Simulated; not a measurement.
# Sc2Ca4, r2SCAN: a self-consistent calculation at fixed positions

Program: an electronic-structure code (development build), plane waves with its own PAW datasets. The cell is a known structure type with other elements put in, then strained and with its atoms displaced. It was generated, and needn't be a real material.

## Input

Lengths are in Å, energies in eV and positions fractional. Keys for the starting density, mixing and convergence are left out.

```yaml
crystal:
  lattice:
    - [2.772881, 4.817542, 0.024221]
    - [-2.7948, 4.830196, 0.007974]
    - [0.021157, 0.024204, 7.187579]
  atoms:
    - { symbol: Sc, position: [0.30815, 0.360214, 0.278831] }
    - { symbol: Sc, position: [0.67113, 0.656128, 0.774613] }
    - { symbol: Ca, position: [0.994853, 0.009346, 0.041018] }
    - { symbol: Ca, position: [0.00558, 0.9955, 0.527629] }
    - { symbol: Ca, position: [0.346091, 0.320152, 0.800849] }
    - { symbol: Ca, position: [0.64604, 0.682436, 0.307811] }
kpoints:
  mp_grid: { grid: [4, 4, 3], shift: [0.0, 0.5, 0.5] }
magnetization:
  spin_polarized: false
scf:
  occupations: { method: gaussian, width: 0.0376 }
  lower_state_search: "off"
hamiltonian:
  pseudopotentials: { kind: paw }
  xc: r2scan
basis:
  ecutwfc: 500
```

## Result

- Free energy: -11565.4555 eV per cell, -1927.5759 eV per atom (its zero depends on the PAW datasets)
- Energy extrapolated to zero smearing: -11565.4495 eV per cell
- Valence electrons: 62
- k-points at the start of the run: 24
- Spin: not polarised

Electrons near each atom are the smooth valence density's integral over a sphere (radii in Å: Sc 1.40, Ca 1.40). The spheres may overlap, only waves up to 11 Å⁻¹ are summed, and the values aren't ionic charges.

| Atom | Electrons |
|---|---|
| Sc 1 | 9.34 |
| Sc 2 | 9.33 |
| Ca 3 | 8.39 |
| Ca 4 | 8.41 |
| Ca 5 | 8.45 |
| Ca 6 | 8.47 |

Long-wave Fourier components of the smooth valence density, as its integral over the cell times exp(-iG·r), in electrons:

| h k l | d, Å | Re | Im |
|---|---|---|---|
| 0 0 1 | 7.187 | -0.79 | -0.55 |
| 0 1 0 | 4.832 | -1.38 | 0.35 |
| 1 1 0 | 4.824 | -0.36 | -0.49 |
| 1 0 0 | 4.813 | -0.83 | -0.71 |
| 1 1 1 | 4.018 | 2.05 | 0.98 |
| 1 0 1 | 4.015 | -3.10 | -2.17 |
| 0 1 -1 | 4.013 | 0.70 | -2.58 |
| 0 1 1 | 4.007 | -0.34 | -2.75 |
| 1 1 -1 | 3.993 | -1.89 | 2.22 |
| 1 0 -1 | 3.983 | 3.22 | 0.37 |
| 0 0 2 | 3.594 | -11.6 | 7.26 |
| 1 0 2 | 2.891 | 19.5 | -9.49 |
| 1 1 2 | 2.891 | 19.2 | -9.83 |
| 0 1 -2 | 2.886 | 20.3 | 9.34 |

This state isn't known to be the ground state.
